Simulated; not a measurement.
# Ca2C2O6, a composed functional: a self-consistent calculation at fixed positions

Program: an electronic-structure code (development build), plane waves with its own PAW datasets. The cell matches entry 9016020 of the Crystallography Open Database, at 1.036 times its volume per atom.

## Input

Lengths are in Å, energies in eV and positions fractional. Keys for the starting density, mixing and convergence are left out.

```yaml
crystal:
  lattice:
    - [2.51747573, 1.45346575, 5.85473588]
    - [-2.51747573, 1.45346575, 5.85473588]
    - [0.0, -2.9069315, 5.85473588]
  atoms:
    - { symbol: Ca, position: [0.0, 0.0, 0.0] }
    - { symbol: Ca, position: [0.5, 0.5, 0.5] }
    - { symbol: C, position: [0.25, 0.25, 0.25] }
    - { symbol: C, position: [0.75, 0.75, 0.75] }
    - { symbol: O, position: [0.5012, 0.9988, 0.25] }
    - { symbol: O, position: [0.25, 0.5012, 0.9988] }
    - { symbol: O, position: [0.9988, 0.25, 0.5012] }
    - { symbol: O, position: [0.4988, 0.0012, 0.75] }
    - { symbol: O, position: [0.75, 0.4988, 0.0012] }
    - { symbol: O, position: [0.0012, 0.75, 0.4988] }
kpoints:
  mp_grid: { grid: [4, 4, 4], shift: [0.0, 0.0, 0.0] }
magnetization:
  spin_polarized: false
scf:
  occupations: { method: fermi_dirac, width: 0.0471 }
  lower_state_search: "off"
hamiltonian:
  pseudopotentials: { kind: paw }
  xc: { exchange: { b88: 0.62, rpw86: 0.38 }, correlation: vwn5 }
basis:
  ecutwfc: 420
```

## Result

- Free energy: -7690.7931 eV per cell, -769.0793 eV per atom (its zero depends on the PAW datasets)
- Energy extrapolated to zero smearing: -7690.7931 eV per cell
- Valence electrons: 64
- k-points at the start of the run: 13
- Spin: not polarised

Electrons near each atom are the smooth valence density's integral over a sphere (radii in Å: Ca 1.40, C 1.06, O 0.95). The spheres may overlap, only waves up to 11 Å⁻¹ are summed, and the values aren't ionic charges.

| Atom | Electrons |
|---|---|
| Ca 1 | 8.44 |
| Ca 2 | 8.44 |
| C 3 | 6.22 |
| C 4 | 6.22 |
| O 5 | 6.04 |
| O 6 | 6.04 |
| O 7 | 6.04 |
| O 8 | 6.04 |
| O 9 | 6.04 |
| O 10 | 6.04 |

Long-wave Fourier components of the smooth valence density, as its integral over the cell times exp(-iG·r), in electrons:

| h k l | d, Å | Re | Im |
|---|---|---|---|
| 0 1 1 | 3.905 | -1.63 | 0.00 |
| 1 0 1 | 3.905 | -1.63 | 0.00 |
| 1 1 0 | 3.905 | -1.63 | 0.00 |
| 1 1 2 | 3.094 | 24.7 | 0.00 |
| 1 2 1 | 3.094 | 24.7 | 0.00 |
| 2 1 1 | 3.094 | 24.7 | 0.00 |
| 2 2 2 | 2.927 | -19.9 | 0.00 |
| 1 -1 0 | 2.518 | 4.63 | 0.00 |
| 0 1 -1 | 2.518 | 4.63 | 0.00 |
| 1 0 -1 | 2.518 | 4.63 | 0.00 |
| 0 1 2 | 2.313 | -14.8 | 0.00 |
| 0 2 1 | 2.313 | 14.8 | 0.00 |
| 1 0 2 | 2.313 | 14.8 | 0.00 |
| 1 2 0 | 2.313 | -14.8 | 0.00 |

This state isn't known to be the ground state.
